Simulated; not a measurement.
# O6Cr2, PBE with spin-orbit coupling: a self-consistent calculation at fixed positions

Program: an electronic-structure code (development build), plane waves with its own PAW datasets. The cell is strained, with displaced atoms. It was generated, and needn't be a real material.

## Input

Lengths are in Å, energies in eV and positions fractional. Keys for the starting density, mixing and convergence are left out.

```yaml
crystal:
  lattice:
    - [2.43095371, 4.25061479, 0.00982748]
    - [2.46787568, -4.27127849, 0.01401332]
    - [-0.02859005, 0.00280931, -5.85197873]
  atoms:
    - { symbol: O, position: [0.14251419, 0.45727022, 0.74828721] }
    - { symbol: O, position: [0.45651093, 0.14108742, 0.25107199] }
    - { symbol: Cr, position: [0.9037844, 0.10096751, 0.74855743], spin: 3, spin_axis: [-0.00489, 0.00048, -0.99999] }
    - { symbol: Cr, position: [0.10104542, 0.90421581, 0.25158125], spin: 3, spin_axis: [-0.00489, 0.00048, -0.99999] }
    - { symbol: O, position: [0.88275204, 0.8829956, 0.99804785] }
    - { symbol: O, position: [0.88535275, 0.88387117, 0.50047843] }
    - { symbol: O, position: [0.65774736, 0.20363407, 0.75137591] }
    - { symbol: O, position: [0.20299144, 0.65356708, 0.25199942] }
kpoints:
  mp_grid: { grid: [4, 4, 3], shift: [0.0, 0.5, 0.0] }
magnetization:
  noncollinear: true
  spin_orbit: true
scf:
  occupations: { method: fermi_dirac, width: 0.0365 }
hamiltonian:
  pseudopotentials: { kind: paw_fr }
  xc: pbe
basis:
  ecutwfc: 420
```

## Result

- Free energy: -10156.0786 eV per cell, -1269.5098 eV per atom (its zero depends on the PAW datasets)
- Energy extrapolated to zero smearing: -10156.0786 eV per cell
- Valence electrons: 64
- k-points at the start of the run: 48
- Spin: spinor wavefunctions, with every site's spin moment under 0.01 μB

Electrons near each atom are the smooth valence density's integral over a sphere (radii in Å: O 0.95, Cr 1.40). The spheres may overlap, only waves up to 11 Å⁻¹ are summed, and the values aren't ionic charges.

| Atom | Electrons |
|---|---|
| O 1 | 5.71 |
| O 2 | 5.73 |
| Cr 3 | 16.86 |
| Cr 4 | 16.77 |
| O 5 | 5.69 |
| O 6 | 5.71 |
| O 7 | 5.75 |
| O 8 | 5.70 |

Long-wave Fourier components of the smooth valence density, as its integral over the cell times exp(-iG·r), in electrons:

| h k l | d, Å | Re | Im |
|---|---|---|---|
| 0 0 1 | 5.852 | -0.34 | 0.09 |
| 0 1 0 | 4.263 | 22.3 | 0.61 |
| 1 -1 0 | 4.261 | 3.54 | 0.09 |
| 1 0 0 | 4.231 | 22.3 | 0.61 |
| 0 1 -1 | 3.460 | -17.6 | 3.65 |
| 1 -1 1 | 3.446 | -24.7 | 0.06 |
| 1 -1 -1 | 3.443 | 24.6 | -0.03 |
| 1 0 -1 | 3.442 | 17.4 | -3.60 |
| 0 1 1 | 3.431 | 17.4 | -3.70 |
| 1 0 1 | 3.416 | -17.8 | 4.01 |
| 0 0 2 | 2.926 | -26.5 | 0.25 |
| 1 -2 0 | 2.466 | 6.18 | -13.7 |
| 1 1 0 | 2.449 | 15.3 | 17.1 |
| 2 -1 0 | 2.448 | 6.16 | 13.3 |

This state isn't known to be the ground state.
